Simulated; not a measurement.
# LaKGa3, PBE: a self-consistent calculation at fixed positions

Program: an electronic-structure code (development build), plane waves with its own PAW datasets. The cell is a known structure type with other elements put in, then strained and with its atoms displaced. It was generated, and needn't be a real material.

## Input

Lengths are in Å, energies in eV and positions fractional. Keys for the starting density, mixing and convergence are left out.

```yaml
crystal:
  lattice:
    - [-0.044557, 4.623024, 0.01529]
    - [4.475022, -0.044557, -0.041586]
    - [2.265948, 2.270587, -5.565296]
  atoms:
    - { symbol: La, position: [0.144157, 0.108887, 0.751702] }
    - { symbol: K, position: [0.503506, 0.498847, 0.989658] }
    - { symbol: Ga, position: [0.847601, 0.345546, 0.246234] }
    - { symbol: Ga, position: [0.376133, 0.845112, 0.250214] }
    - { symbol: Ga, position: [0.785601, 0.729622, 0.513141] }
kpoints:
  mp_grid: { grid: [4, 5, 3], shift: [0.5, 0.0, 0.5] }
magnetization:
  spin_polarized: false
scf:
  occupations: { method: methfessel_paxton, width: 0.0917 }
  lower_state_search: "off"
hamiltonian:
  pseudopotentials: { kind: paw }
  xc: pbe
basis:
  ecutwfc: 420
```

## Result

- Free energy: -19135.4500 eV per cell, -3827.0900 eV per atom (its zero depends on the PAW datasets)
- Energy extrapolated to zero smearing: -19135.4502 eV per cell
- Valence electrons: 59
- k-points at the start of the run: 30
- Spin: not polarised

Electrons near each atom are the smooth valence density's integral over a sphere (radii in Å: La 1.40, K 1.40, Ga 1.40). The spheres may overlap, only waves up to 11 Å⁻¹ are summed, and the values aren't ionic charges.

| Atom | Electrons |
|---|---|
| La 1 | 8.14 |
| K 2 | 8.25 |
| Ga 3 | 11.97 |
| Ga 4 | 11.97 |
| Ga 5 | 12.01 |

Long-wave Fourier components of the smooth valence density, as its integral over the cell times exp(-iG·r), in electrons:

| h k l | d, Å | Re | Im |
|---|---|---|---|
| 0 0 1 | 5.551 | -3.80 | -13.7 |
| 1 0 0 | 4.277 | -1.69 | 6.80 |
| 1 0 1 | 4.258 | -3.29 | -4.89 |
| 0 1 1 | 4.176 | -2.09 | -6.47 |
| 0 1 0 | 4.123 | -3.04 | 6.52 |
| 1 -1 0 | 3.247 | -0.20 | -2.47 |
| 1 1 1 | 3.184 | 0.84 | -6.71 |
| 1 0 -1 | 2.898 | -9.78 | -11.8 |
| 1 0 2 | 2.880 | -1.97 | 9.30 |
| 0 1 2 | 2.878 | -7.50 | 10.8 |
| 0 1 -1 | 2.826 | -5.19 | -11.2 |
| 1 -1 -1 | 2.824 | -6.59 | -18.9 |
| 1 -1 1 | 2.781 | -0.91 | 24.4 |
| 0 0 2 | 2.776 | -7.39 | -1.35 |

This state isn't known to be the ground state.
